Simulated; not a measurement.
# La2Pd2K2O5Ge, r2SCAN: a self-consistent calculation at fixed positions

Program: an electronic-structure code (development build), plane waves with its own PAW datasets. The cell is a crystal's, with a point defect. It was generated, and needn't be a real material.

## Input

Lengths are in Å, energies in eV and positions fractional. Keys for the starting density, mixing and convergence are left out.

```yaml
crystal:
  lattice:
    - [0.016336, 4.000154, 0.014321]
    - [6.775167, -1.972557, -0.054287]
    - [2.078683, -0.017532, -7.317854]
  atoms:
    - { symbol: La, position: [0.651911, 0.304176, 0.915498] }
    - { symbol: La, position: [0.350909, 0.69251, 0.080038] }
    - { symbol: Pd, position: [0.000245, 0.015116, 0.215743] }
    - { symbol: Pd, position: [0.987724, 0.982501, 0.776848] }
    - { symbol: K, position: [0.353583, 0.712442, 0.564042] }
    - { symbol: K, position: [0.647951, 0.284707, 0.432084] }
    - { symbol: O, position: [0.840354, 0.665615, 0.861099] }
    - { symbol: O, position: [0.1602, 0.335232, 0.134705] }
    - { symbol: O, position: [0.509402, 0.993736, 0.79609] }
    - { symbol: O, position: [0.489779, 0.008995, 0.206188] }
    - { symbol: Ge, position: [0.15261, 0.303142, 0.710261] }
    - { symbol: O, position: [0.853246, 0.701462, 0.281074] }
kpoints:
  mp_grid: { grid: [5, 3, 3], shift: [0.5, 0.0, 0.0] }
magnetization:
  spin_polarized: false
scf:
  occupations: { method: fermi_dirac }
  lower_state_search: "off"
hamiltonian:
  pseudopotentials: { kind: paw }
  xc: r2scan
basis:
  ecutwfc: 500
```

## Result

- Free energy: -36735.8023 eV per cell, -3061.3169 eV per atom (its zero depends on the PAW datasets)
- Energy extrapolated to zero smearing: -36735.7400 eV per cell
- Valence electrons: 120
- k-points at the start of the run: 23
- Spin: not polarised

Electrons near each atom are the smooth valence density's integral over a sphere (radii in Å: La 1.40, Pd 1.40, K 1.40, O 0.95, Ge 1.40). The spheres may overlap, only waves up to 11 Å⁻¹ are summed, and the values aren't ionic charges.

| Atom | Electrons |
|---|---|
| La 1 | 8.50 |
| La 2 | 8.20 |
| Pd 3 | 17.58 |
| Pd 4 | 17.92 |
| K 5 | 7.94 |
| K 6 | 7.91 |
| O 7 | 5.68 |
| O 8 | 5.65 |
| O 9 | 5.74 |
| O 10 | 5.72 |
| Ge 11 | 13.80 |
| O 12 | 5.64 |

Long-wave Fourier components of the smooth valence density, as its integral over the cell times exp(-iG·r), in electrons:

| h k l | d, Å | Re | Im |
|---|---|---|---|
| 0 0 1 | 7.303 | 13.9 | 7.23 |
| 0 1 0 | 6.512 | 22.6 | -6.57 |
| 0 1 1 | 5.721 | 12.3 | -0.60 |
| 0 1 -1 | 4.299 | -1.23 | 3.58 |
| 1 0 0 | 3.834 | 17.9 | -3.79 |
| 1 -1 0 | 3.813 | 16.8 | 5.62 |
| 0 0 2 | 3.651 | -35.0 | -3.87 |
| 0 1 2 | 3.651 | -30.4 | 4.76 |
| 1 -1 -1 | 3.511 | 9.26 | -4.50 |
| 1 0 1 | 3.506 | 8.72 | 4.63 |
| 0 2 1 | 3.342 | 0.38 | -4.97 |
| 1 0 -1 | 3.294 | 0.63 | -1.73 |
| 1 -1 1 | 3.263 | 0.25 | 2.35 |
| 0 2 0 | 3.256 | 0.21 | 3.34 |

This state isn't known to be the ground state.
